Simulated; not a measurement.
# Pr2Co2SiC, PBE: a self-consistent calculation at fixed positions

Program: an electronic-structure code (development build), plane waves with its own PAW datasets. The cell matches entry 4338730 of the Crystallography Open Database, at 1.028 times its volume per atom.

## Input

Lengths are in Å, energies in eV and positions fractional. Keys for the starting density, mixing and convergence are left out.

```yaml
crystal:
  lattice:
    - [-2.020103, 3.081758, 4.536614]
    - [4.040206, 0.0, 0.0]
    - [2.020103, 3.081758, -4.536614]
  atoms:
    - { symbol: Pr, position: [0.30991, 0.80991, 0.69009] }
    - { symbol: Pr, position: [0.69009, 0.19009, 0.30991] }
    - { symbol: Co, position: [0.7956, 0.5, 0.7956] }
    - { symbol: Co, position: [0.2044, 0.5, 0.2044] }
    - { symbol: Si, position: [0.0, 0.0, 0.0] }
    - { symbol: C, position: [0.5, 0.5, 0.5] }
kpoints:
  mp_grid: { grid: [4, 5, 4], shift: [0.5, 0.0, 0.5] }
magnetization:
  spin_polarized: false
scf:
  occupations: { method: fermi_dirac }
  lower_state_search: "off"
hamiltonian:
  pseudopotentials: { kind: paw }
  xc: pbe
basis:
  ecutwfc: 420
```

## Result

- Free energy: -25009.8242 eV per cell, -4168.3040 eV per atom (its zero depends on the PAW datasets)
- Energy extrapolated to zero smearing: -25009.3364 eV per cell
- Valence electrons: 68
- k-points at the start of the run: 26
- Spin: not polarised

Electrons near each atom are the smooth valence density's integral over a sphere (radii in Å: Pr 1.40, Co 1.39, Si 1.40, C 1.06). The spheres may overlap, only waves up to 11 Å⁻¹ are summed, and the values aren't ionic charges.

| Atom | Electrons |
|---|---|
| Pr 1 | 10.41 |
| Pr 2 | 10.41 |
| Co 3 | 17.13 |
| Co 4 | 17.13 |
| Si 5 | 3.40 |
| C 6 | 3.87 |

Long-wave Fourier components of the smooth valence density, as its integral over the cell times exp(-iG·r), in electrons:

| h k l | d, Å | Re | Im |
|---|---|---|---|
| 0 0 1 | 5.098 | 0.97 | 0.00 |
| 1 0 0 | 5.098 | 0.97 | 0.00 |
| 1 0 -1 | 4.537 | 22.6 | 0.00 |
| 0 1 0 | 3.691 | -23.5 | 0.00 |
| 1 -1 -1 | 3.691 | -23.5 | 0.00 |
| 0 1 1 | 3.379 | -16.5 | 0.00 |
| 1 -1 0 | 3.379 | -16.5 | 0.00 |
| 1 0 1 | 3.082 | -6.26 | 0.00 |
| 1 0 -2 | 2.715 | 14.0 | 0.00 |
| 2 0 -1 | 2.715 | 14.0 | 0.00 |
| 0 1 -1 | 2.710 | 3.10 | 0.00 |
| 1 1 0 | 2.710 | 3.10 | 0.00 |
| 1 -1 -2 | 2.710 | 3.10 | 0.00 |
| 2 -1 -1 | 2.710 | 3.10 | 0.00 |

This state isn't known to be the ground state.
